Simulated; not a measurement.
# Ba6N4Ge4, a composed functional: a self-consistent calculation at fixed positions

Program: an electronic-structure code (development build), plane waves with its own PAW datasets. The cell matches entry 1005031 of the Crystallography Open Database, at 0.984 times its volume per atom.

## Input

Lengths are in Å, energies in eV and positions fractional. Keys for the starting density, mixing and convergence are left out.

```yaml
crystal:
  lattice:
    - [9.56761, 0.0, 0.0]
    - [0.0, 4.02473, 0.0]
    - [-4.027515, 0.0, 9.239264]
  atoms:
    - { symbol: Ba, position: [0.0287, 0.25, 0.1739] }
    - { symbol: Ba, position: [0.9713, 0.75, 0.8261] }
    - { symbol: "N", position: [0.0715, 0.25, 0.6764] }
    - { symbol: "N", position: [0.9285, 0.75, 0.3236] }
    - { symbol: "N", position: [0.183, 0.25, 0.0003] }
    - { symbol: "N", position: [0.817, 0.75, 0.9997] }
    - { symbol: Ge, position: [0.2468, 0.25, 0.8472] }
    - { symbol: Ge, position: [0.7532, 0.75, 0.1528] }
    - { symbol: Ge, position: [0.4218, 0.25, 0.4455] }
    - { symbol: Ge, position: [0.5782, 0.75, 0.5545] }
    - { symbol: Ba, position: [0.6143, 0.25, 0.8558] }
    - { symbol: Ba, position: [0.3857, 0.75, 0.1442] }
    - { symbol: Ba, position: [0.8123, 0.25, 0.4416] }
    - { symbol: Ba, position: [0.1877, 0.75, 0.5584] }
kpoints:
  mp_grid: { grid: [2, 5, 2], shift: [0.5, 0.0, 0.0] }
magnetization:
  spin_polarized: false
scf:
  occupations: { method: fermi_dirac }
  lower_state_search: "off"
hamiltonian:
  pseudopotentials: { kind: paw }
  xc:
    exchange: { pbe: { weight: 1.0, kappa: 0.974, mu: 0.2574 } }
    correlation: pbesol
basis:
  ecutwfc: 420
```

## Result

- Free energy: -54853.6217 eV per cell, -3918.1158 eV per atom (its zero depends on the PAW datasets)
- Energy extrapolated to zero smearing: -54853.5700 eV per cell
- Valence electrons: 136
- k-points at the start of the run: 6
- Spin: not polarised

Electrons near each atom are the smooth valence density's integral over a sphere (radii in Å: Ba 1.40, N 1.02, Ge 1.40). The spheres may overlap, only waves up to 11 Å⁻¹ are summed, and the values aren't ionic charges.

| Atom | Electrons |
|---|---|
| Ba 1 | 7.44 |
| Ba 2 | 7.44 |
| N 3 | 4.82 |
| N 4 | 4.82 |
| N 5 | 4.81 |
| N 6 | 4.81 |
| Ge 7 | 13.55 |
| Ge 8 | 13.55 |
| Ge 9 | 12.96 |
| Ge 10 | 12.96 |
| Ba 11 | 7.39 |
| Ba 12 | 7.39 |
| Ba 13 | 7.42 |
| Ba 14 | 7.42 |

Long-wave Fourier components of the smooth valence density, as its integral over the cell times exp(-iG·r), in electrons:

| h k l | d, Å | Re | Im |
|---|---|---|---|
| 0 0 1 | 9.239 | -2.02 | 0.00 |
| 1 0 0 | 8.771 | 0.36 | 0.00 |
| 1 0 -1 | 8.206 | 0.77 | 0.00 |
| 1 0 1 | 5.378 | 30.8 | 0.00 |
| 1 0 -2 | 4.992 | -27.6 | 0.00 |
| 2 0 -1 | 4.768 | -42.5 | 0.00 |
| 0 0 2 | 4.620 | 13.1 | 0.00 |
| 2 0 0 | 4.385 | -6.24 | 0.00 |
| 2 0 -2 | 4.103 | 11.2 | 0.00 |
| 0 1 1 | 3.690 | 12.9 | 0.00 |
| 0 1 -1 | 3.690 | -12.9 | 0.00 |
| 1 1 0 | 3.658 | -29.5 | 0.00 |
| 1 -1 0 | 3.658 | 29.5 | 0.00 |
| 1 1 -1 | 3.614 | -11.7 | 0.00 |

This state isn't known to be the ground state.
